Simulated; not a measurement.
# Co2F4, PBE: a self-consistent calculation at fixed positions

Program: an electronic-structure code (development build), plane waves with its own PAW datasets. The cell is a known structure type with other elements put in, at an estimated volume. It was generated, and needn't be a real material.

## Input

Lengths are in Å, energies in eV and positions fractional. Keys for the starting density, mixing and convergence are left out.

```yaml
crystal:
  lattice:
    - [4.79082733, 0.0, 0.0]
    - [0.0, 4.79082733, 0.0]
    - [0.0, 0.0, 3.14925838]
  atoms:
    - { symbol: Co, position: [0.0, 0.0, 0.0], spin: 3.0 }
    - { symbol: Co, position: [0.5, 0.5, 0.5], spin: -3.0 }
    - { symbol: F, position: [0.304, 0.304, 0.0] }
    - { symbol: F, position: [0.696, 0.696, 0.0] }
    - { symbol: F, position: [0.804, 0.196, 0.5] }
    - { symbol: F, position: [0.196, 0.804, 0.5] }
kpoints:
  mp_grid: { grid: [4, 4, 6], shift: [0.0, 0.0, 0.0] }
magnetization:
  spin_polarized: true
scf:
  occupations: { method: fermi_dirac }
hamiltonian:
  pseudopotentials: { kind: paw }
  xc: pbe
basis:
  ecutwfc: 420
```

## Result

- Free energy: -13484.9921 eV per cell, -2247.4987 eV per atom (its zero depends on the PAW datasets)
- Energy extrapolated to zero smearing: -13484.9606 eV per cell
- Valence electrons: 62
- k-points at the start of the run: 28
- Spin: collinear
- Total spin moment of the cell: about 0.0 μB

Electrons near each atom are the smooth valence density's integral over a sphere (radii in Å: Co 1.39, F 0.96). The spheres may overlap, only waves up to 11 Å⁻¹ are summed, and the values aren't ionic charges. The spin moments are the program's own, from other spheres that don't overlap.

| Atom | Electrons | Spin moment, μB |
|---|---|---|
| Co 1 | 16.36 | 2.53 |
| Co 2 | 16.36 | -2.53 |
| F 3 | 6.73 | -0.03 |
| F 4 | 6.73 | -0.03 |
| F 5 | 6.73 | 0.03 |
| F 6 | 6.73 | 0.03 |

Long-wave Fourier components of the smooth valence density, as its integral over the cell times exp(-iG·r), in electrons:

| h k l | d, Å | Re | Im |
|---|---|---|---|
| 1 1 0 | 3.388 | 28.7 | 0.00 |
| 1 -1 0 | 3.388 | 28.7 | 0.00 |
| 0 1 1 | 2.632 | 16.4 | 0.00 |
| 0 1 -1 | 2.632 | 16.4 | 0.00 |
| 1 0 1 | 2.632 | 16.4 | 0.00 |
| 1 0 -1 | 2.632 | 16.4 | 0.00 |
| 0 2 0 | 2.395 | 7.34 | 0.00 |
| 2 0 0 | 2.395 | 7.34 | 0.00 |
| 1 1 1 | 2.307 | -16.2 | 0.00 |
| 1 1 -1 | 2.307 | -16.2 | 0.00 |
| 1 -1 1 | 2.307 | 16.2 | 0.00 |
| 1 -1 -1 | 2.307 | 16.2 | 0.00 |
| 1 2 0 | 2.143 | 10.1 | 0.00 |
| 1 -2 0 | 2.143 | -10.1 | 0.00 |

This state isn't known to be the ground state.
